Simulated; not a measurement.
# Cs4F8O2Sb2, a composed functional: a self-consistent calculation at fixed positions

Program: an electronic-structure code (development build), plane waves with its own PAW datasets. The cell is a known structure type with other elements put in, then strained and with its atoms displaced. It was generated, and needn't be a real material.

## Input

Lengths are in Å, energies in eV and positions fractional. Keys for the starting density, mixing and convergence are left out.

```yaml
crystal:
  lattice:
    - [6.500724, -0.064781, -0.044195]
    - [3.321192, -7.622457, -0.029556]
    - [0.047337, -0.007306, -7.065871]
  atoms:
    - { symbol: Cs, position: [0.557285, 0.879374, 0.786593] }
    - { symbol: Cs, position: [0.419713, 0.141436, 0.241739] }
    - { symbol: F, position: [0.109402, 0.210802, 0.981016] }
    - { symbol: F, position: [0.901814, 0.789045, 0.457658] }
    - { symbol: F, position: [0.31052, 0.799315, 0.061271] }
    - { symbol: F, position: [0.662794, 0.232609, 0.556301] }
    - { symbol: F, position: [0.882596, 0.791394, 0.072822] }
    - { symbol: F, position: [0.142147, 0.252404, 0.586097] }
    - { symbol: F, position: [0.695413, 0.190697, 0.971221] }
    - { symbol: F, position: [0.329676, 0.76052, 0.416557] }
    - { symbol: Cs, position: [0.22817, 0.508805, 0.733949] }
    - { symbol: Cs, position: [0.775853, 0.479502, 0.302153] }
    - { symbol: O, position: [0.756688, 0.44673, 0.757989] }
    - { symbol: O, position: [0.222846, 0.561236, 0.259501] }
    - { symbol: Sb, position: [0.892679, 0.19495, 0.750235] }
    - { symbol: Sb, position: [0.080954, 0.78146, 0.235767] }
kpoints:
  mp_grid: { grid: [3, 3, 3], shift: [0.5, 0.0, 0.5] }
magnetization:
  spin_polarized: false
scf:
  occupations: { method: fermi_dirac }
  lower_state_search: "off"
hamiltonian:
  pseudopotentials: { kind: paw }
  xc:
    exchange: { pbe: { weight: 1.0, kappa: 0.682, mu: 0.1658 } }
    correlation: lyp
basis:
  ecutwfc: 420
```

## Result

- Free energy: -42872.4919 eV per cell, -2679.5307 eV per atom (its zero depends on the PAW datasets)
- Energy extrapolated to zero smearing: -42872.3620 eV per cell
- Valence electrons: 134
- k-points at the start of the run: 14
- Spin: not polarised

Electrons near each atom are the smooth valence density's integral over a sphere (radii in Å: Cs 1.40, F 0.96, O 0.95, Sb 1.40). The spheres may overlap, only waves up to 11 Å⁻¹ are summed, and the values aren't ionic charges.

| Atom | Electrons |
|---|---|
| Cs 1 | 6.68 |
| Cs 2 | 6.70 |
| F 3 | 6.67 |
| F 4 | 6.72 |
| F 5 | 6.70 |
| F 6 | 6.73 |
| F 7 | 6.86 |
| F 8 | 6.69 |
| F 9 | 6.71 |
| F 10 | 6.69 |
| Cs 11 | 6.68 |
| Cs 12 | 6.68 |
| O 13 | 5.59 |
| O 14 | 5.86 |
| Sb 15 | 13.48 |
| Sb 16 | 14.90 |

Long-wave Fourier components of the smooth valence density, as its integral over the cell times exp(-iG·r), in electrons:

| h k l | d, Å | Re | Im |
|---|---|---|---|
| 0 1 0 | 7.589 | 2.02 | -0.74 |
| 0 0 1 | 7.065 | 1.24 | -2.47 |
| 1 1 0 | 6.017 | 16.3 | 5.43 |
| 1 0 0 | 5.933 | 20.2 | -0.45 |
| 0 1 1 | 5.176 | 43.2 | 1.25 |
| 0 1 -1 | 5.167 | -25.8 | 0.07 |
| 1 1 1 | 4.611 | 20.6 | -2.61 |
| 1 0 1 | 4.570 | -18.4 | -1.73 |
| 1 1 -1 | 4.551 | -19.5 | -2.26 |
| 1 0 -1 | 4.518 | 20.8 | 1.59 |
| 1 2 0 | 4.030 | -21.6 | 3.04 |
| 1 -1 0 | 3.955 | -20.2 | 0.31 |
| 0 2 0 | 3.795 | -44.5 | -0.48 |
| 0 0 2 | 3.533 | -9.40 | -3.91 |

This state isn't known to be the ground state.
